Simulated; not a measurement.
# Si6Hg, PBE: a self-consistent calculation at fixed positions

Program: an electronic-structure code (development build), plane waves with its own PAW datasets. The cell is a known structure type with other elements put in, then strained and with its atoms displaced. It was generated, and needn't be a real material.

## Input

Lengths are in Å, energies in eV and positions fractional. Keys for the starting density, mixing and convergence are left out.

```yaml
crystal:
  lattice:
    - [5.471243, 0.015824, 0.077792]
    - [0.015824, 5.525994, 0.006979]
    - [0.077792, 0.006979, 5.578469]
  atoms:
    - { symbol: Si, position: [0.208275, 0.494466, 0.484743] }
    - { symbol: Si, position: [0.463669, 0.18205, 0.47941] }
    - { symbol: Si, position: [0.792105, 0.504212, 0.493402] }
    - { symbol: Si, position: [0.479201, 0.797322, 0.537693] }
    - { symbol: Si, position: [0.477033, 0.537728, 0.224062] }
    - { symbol: Si, position: [0.48901, 0.531265, 0.80565] }
    - { symbol: Hg, position: [0.049933, 0.000189, 0.05385] }
kpoints:
  mp_grid: { grid: [4, 3, 3], shift: [0.5, 0.0, 0.5] }
magnetization:
  spin_polarized: false
scf:
  occupations: { method: fermi_dirac }
  lower_state_search: "off"
hamiltonian:
  pseudopotentials: { kind: paw }
  xc: pbe
basis:
  ecutwfc: 420
```

## Result

- Free energy: -17620.9033 eV per cell, -2517.2719 eV per atom (its zero depends on the PAW datasets)
- Energy extrapolated to zero smearing: -17620.8197 eV per cell
- Valence electrons: 44
- k-points at the start of the run: 18
- Spin: not polarised

Electrons near each atom are the smooth valence density's integral over a sphere (radii in Å: Si 1.40, Hg 1.40). The spheres may overlap, only waves up to 11 Å⁻¹ are summed, and the values aren't ionic charges.

| Atom | Electrons |
|---|---|
| Si 1 | 4.10 |
| Si 2 | 3.66 |
| Si 3 | 3.63 |
| Si 4 | 4.13 |
| Si 5 | 3.98 |
| Si 6 | 3.72 |
| Hg 7 | 18.46 |

Long-wave Fourier components of the smooth valence density, as its integral over the cell times exp(-iG·r), in electrons:

| h k l | d, Å | Re | Im |
|---|---|---|---|
| 0 0 1 | 5.577 | 6.69 | -5.95 |
| 0 1 0 | 5.526 | 8.37 | 1.28 |
| 1 0 0 | 5.470 | 6.94 | -6.88 |
| 1 0 1 | 3.961 | 13.6 | -8.71 |
| 0 1 1 | 3.930 | 15.2 | -4.47 |
| 0 1 -1 | 3.921 | 16.4 | 4.73 |
| 1 1 0 | 3.898 | 15.5 | -5.43 |
| 1 -1 0 | 3.876 | 15.8 | -3.41 |
| 1 0 -1 | 3.851 | 16.9 | 1.15 |
| 1 1 1 | 3.228 | 13.3 | -7.88 |
| 1 -1 1 | 3.211 | 12.1 | -7.86 |
| 1 1 -1 | 3.163 | 14.6 | 0.43 |
| 1 -1 -1 | 3.156 | 14.9 | 0.62 |
| 0 0 2 | 2.788 | 11.0 | -7.01 |

This state isn't known to be the ground state.
